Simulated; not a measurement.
# F6YCs2Na, a composed functional: a self-consistent calculation at fixed positions

Program: an electronic-structure code (development build), plane waves with its own PAW datasets. The cell is strained, with displaced atoms. It was generated, and needn't be a real material.

## Input

Lengths are in Å, energies in eV and positions fractional. Keys for the starting density, mixing and convergence are left out.

```yaml
crystal:
  lattice:
    - [-0.212668, 4.640478, 4.567144]
    - [4.493025, -0.241561, 4.596037]
    - [4.392801, 4.569147, -0.141337]
  atoms:
    - { symbol: F, position: [0.757557, 0.251805, 0.240326] }
    - { symbol: F, position: [0.250227, 0.746031, 0.253517] }
    - { symbol: F, position: [0.253765, 0.749823, 0.757996] }
    - { symbol: F, position: [0.750234, 0.254178, 0.738016] }
    - { symbol: F, position: [0.254025, 0.250392, 0.751078] }
    - { symbol: F, position: [0.758561, 0.745461, 0.246241] }
    - { symbol: "Y", position: [0.002951, 0.997219, 0.988883] }
    - { symbol: Cs, position: [0.247493, 0.238067, 0.253029] }
    - { symbol: Cs, position: [0.753527, 0.754341, 0.744657] }
    - { symbol: Na, position: [0.504938, 0.497554, 0.502728] }
kpoints:
  mp_grid: { grid: [4, 4, 4], shift: [0.0, 0.5, 0.0] }
magnetization:
  spin_polarized: false
scf:
  occupations: { method: gaussian, width: 0.1092 }
  lower_state_search: "off"
hamiltonian:
  pseudopotentials: { kind: paw }
  xc: { exchange: r2scan, correlation: pbe }
basis:
  ecutwfc: 500
```

## Result

- Free energy: -21594.9381 eV per cell, -2159.4938 eV per atom (its zero depends on the PAW datasets)
- Energy extrapolated to zero smearing: -21594.9381 eV per cell
- Valence electrons: 80
- k-points at the start of the run: 32
- Spin: not polarised

Electrons near each atom are the smooth valence density's integral over a sphere (radii in Å: F 0.96, Y 1.40, Cs 1.40, Na 1.40). The spheres may overlap, only waves up to 11 Å⁻¹ are summed, and the values aren't ionic charges.

| Atom | Electrons |
|---|---|
| F 1 | 6.74 |
| F 2 | 6.72 |
| F 3 | 6.75 |
| F 4 | 6.73 |
| F 5 | 6.73 |
| F 6 | 6.73 |
| Y 7 | 8.68 |
| Cs 8 | 6.70 |
| Cs 9 | 6.70 |
| Na 10 | 8.36 |

Long-wave Fourier components of the smooth valence density, as its integral over the cell times exp(-iG·r), in electrons:

| h k l | d, Å | Re | Im |
|---|---|---|---|
| 0 1 0 | 5.495 | 0.15 | 0.01 |
| 1 0 0 | 5.457 | 0.73 | 0.09 |
| 0 0 1 | 5.341 | 0.05 | 0.64 |
| 1 1 1 | 5.129 | -0.56 | 0.71 |
| 1 0 1 | 4.715 | 17.1 | -1.17 |
| 1 1 0 | 4.649 | 17.2 | -0.56 |
| 0 1 1 | 4.540 | 17.2 | 0.91 |
| 1 -1 0 | 3.388 | 8.38 | -1.00 |
| 0 1 -1 | 3.374 | 8.33 | 0.19 |
| 1 0 -1 | 3.292 | 8.04 | 0.04 |
| 2 1 1 | 3.250 | 7.80 | -0.41 |
| 1 2 1 | 3.206 | 7.63 | 1.52 |
| 1 1 2 | 3.165 | 7.52 | 0.30 |
| 1 -1 1 | 2.909 | -1.74 | 0.64 |

This state isn't known to be the ground state.
